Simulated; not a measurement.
# SrFe2As2, PBE with spin-orbit coupling: a self-consistent calculation at fixed positions

Program: an electronic-structure code (development build), plane waves with its own PAW datasets. The cell matches entry 9016523 of the Crystallography Open Database, at 1.023 times its volume per atom.

## Input

Lengths are in Å, energies in eV and positions fractional. Keys for the starting density, mixing and convergence are left out.

```yaml
crystal:
  lattice:
    - [-2.810206, 2.779576, 0.0]
    - [0.0, 2.779576, 6.194664]
    - [2.810206, 2.779576, 0.0]
  atoms:
    - { symbol: Sr, position: [0.0, 0.0, 0.0] }
    - { symbol: Fe, position: [0.75, 0.5, 0.25], spin: 4, spin_axis: [0.71097, 0.70322, 0.0] }
    - { symbol: Fe, position: [0.25, 0.5, 0.75], spin: -4, spin_axis: [0.71097, 0.70322, 0.0] }
    - { symbol: As, position: [0.6388, 0.7224, 0.6388] }
    - { symbol: As, position: [0.3612, 0.2776, 0.3612] }
kpoints:
  mp_grid: { grid: [5, 3, 5], shift: [0.5, 0.0, 0.5] }
magnetization:
  noncollinear: true
  spin_orbit: true
scf:
  occupations: { method: fermi_dirac }
hamiltonian:
  pseudopotentials: { kind: paw_fr }
  xc: pbe
basis:
  ecutwfc: 420
```

## Result

- Free energy: -22221.3719 eV per cell, -4444.2744 eV per atom (its zero depends on the PAW datasets)
- Energy extrapolated to zero smearing: -22221.2905 eV per cell
- Valence electrons: 72
- k-points at the start of the run: 75
- Spin: spinor wavefunctions
- Total spin moment of the cell: about (0.0, 0.0, 0.0) μB

Electrons near each atom are the smooth valence density's integral over a sphere (radii in Å: Sr 1.40, Fe 1.40, As 1.40). The spheres may overlap, only waves up to 11 Å⁻¹ are summed, and the values aren't ionic charges. The spin moments are the program's own, under a smooth weight round each atom that overlaps its neighbours', so an atom can show some of a neighbour's spin and they needn't add up to the total.

| Atom | Electrons | Spin moment (x, y, z), μB |
|---|---|---|
| Sr 1 | 8.06 | 0.00, 0.00, 0.00 |
| Fe 2 | 15.77 | 1.30, 1.28, 0.00 |
| Fe 3 | 15.77 | -1.30, -1.28, 0.00 |
| As 4 | 14.34 | 0.00, 0.00, 0.00 |
| As 5 | 14.34 | 0.00, 0.00, 0.00 |

Long-wave Fourier components of the smooth valence density, as its integral over the cell times exp(-iG·r), in electrons:

| h k l | d, Å | Re | Im |
|---|---|---|---|
| 0 1 0 | 6.195 | -26.0 | 0.00 |
| 0 0 1 | 3.765 | -8.95 | 0.00 |
| 0 1 1 | 3.765 | -8.95 | 0.00 |
| 1 0 0 | 3.765 | -8.95 | 0.00 |
| 1 1 0 | 3.765 | -8.95 | 0.00 |
| 0 2 0 | 3.097 | 8.60 | 0.00 |
| 1 -1 0 | 2.855 | 21.1 | 0.00 |
| 0 1 -1 | 2.855 | 21.1 | 0.00 |
| 0 2 1 | 2.855 | 21.1 | 0.00 |
| 1 2 0 | 2.855 | 21.1 | 0.00 |
| 1 0 -1 | 2.810 | 1.57 | 0.00 |
| 1 1 1 | 2.780 | 1.51 | 0.00 |
| 1 1 -1 | 2.559 | 21.3 | 0.00 |
| 1 -1 -1 | 2.559 | 21.3 | 0.00 |

This state isn't known to be the ground state.
